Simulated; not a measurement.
# CuCl2Ca2O2, a composed functional: a self-consistent calculation at fixed positions

Program: an electronic-structure code (development build), plane waves with its own PAW datasets. The cell is a slab in vacuum. It was generated, and needn't be a real material.

## Input

Lengths are in Å, energies in eV and positions fractional. Keys for the starting density, mixing and convergence are left out.

```yaml
crystal:
  lattice:
    - [3.867396, 0.0, 0.0]
    - [-0.023334, -3.778064, 0.0]
    - [0.0, 0.0, 23.07665733]
  atoms:
    - { symbol: Cu, position: [0.963776, 0.978649, 0.63166243] }
    - { symbol: Cl, position: [0.430241, 0.44442, 0.41661934] }
    - { symbol: Cl, position: [0.960762, 0.893482, 0.51445923] }
    - { symbol: Ca, position: [0.469108, 0.43055, 0.56228264] }
    - { symbol: Ca, position: [0.992298, 0.97175, 0.36833758] }
    - { symbol: O, position: [0.441987, 0.960687, 0.62297563] }
    - { symbol: O, position: [0.959859, 0.459525, 0.63145445] }
kpoints:
  mp_grid: { grid: [5, 5, 1], shift: [0.5, 0.5, 0.0] }
magnetization:
  spin_polarized: true
scf:
  occupations: { method: fermi_dirac }
hamiltonian:
  pseudopotentials: { kind: paw }
  xc: { exchange: r2scan, correlation: pbe }
efield:
  axis: 3
  dipole_correction: true
basis:
  ecutwfc: 500
```

## Result

- Free energy: -13584.4297 eV per cell, -1940.6328 eV per atom (its zero depends on the PAW datasets)
- Energy extrapolated to zero smearing: -13584.3926 eV per cell
- Valence electrons: 65
- k-points at the start of the run: 13
- Spin: collinear
- Total spin moment of the cell: about 0.8 μB

Electrons near each atom are the smooth valence density's integral over a sphere (radii in Å: Cu 1.40, Cl 1.28, Ca 1.40, O 0.95). The spheres may overlap, only waves up to 11 Å⁻¹ are summed, and the values aren't ionic charges. The spin moments are the program's own, from other spheres that don't overlap.

| Atom | Electrons | Spin moment, μB |
|---|---|---|
| Cu 1 | 19.16 | 0.00 |
| Cl 2 | 6.27 | 0.04 |
| Cl 3 | 6.31 | 0.00 |
| Ca 4 | 8.52 | 0.00 |
| Ca 5 | 8.30 | 0.10 |
| O 6 | 5.66 | 0.00 |
| O 7 | 5.66 | 0.00 |

Long-wave Fourier components of the smooth valence density, as its integral over the cell times exp(-iG·r), in electrons:

| h k l | d, Å | Re | Im |
|---|---|---|---|
| 0 0 1 | 23.077 | -49.7 | 16.2 |
| 0 0 2 | 11.538 | 13.9 | -23.1 |
| 0 0 3 | 7.692 | 20.2 | 17.1 |
| 0 0 4 | 5.769 | -33.6 | -2.96 |
| 0 0 5 | 4.615 | 22.7 | -9.40 |
| 1 0 0 | 3.867 | 15.8 | 1.16 |
| 0 0 6 | 3.846 | 0.94 | 11.8 |
| 1 0 1 | 3.814 | -12.1 | 6.31 |
| 1 0 -1 | 3.814 | -6.92 | -7.09 |
| 0 1 0 | 3.778 | 15.1 | 1.66 |
| 0 1 1 | 3.728 | -9.86 | 5.60 |
| 0 1 -1 | 3.728 | -8.68 | -7.81 |
| 1 0 2 | 3.667 | -0.88 | -9.78 |
| 1 0 -2 | 3.667 | -8.04 | 7.31 |

This state isn't known to be the ground state.
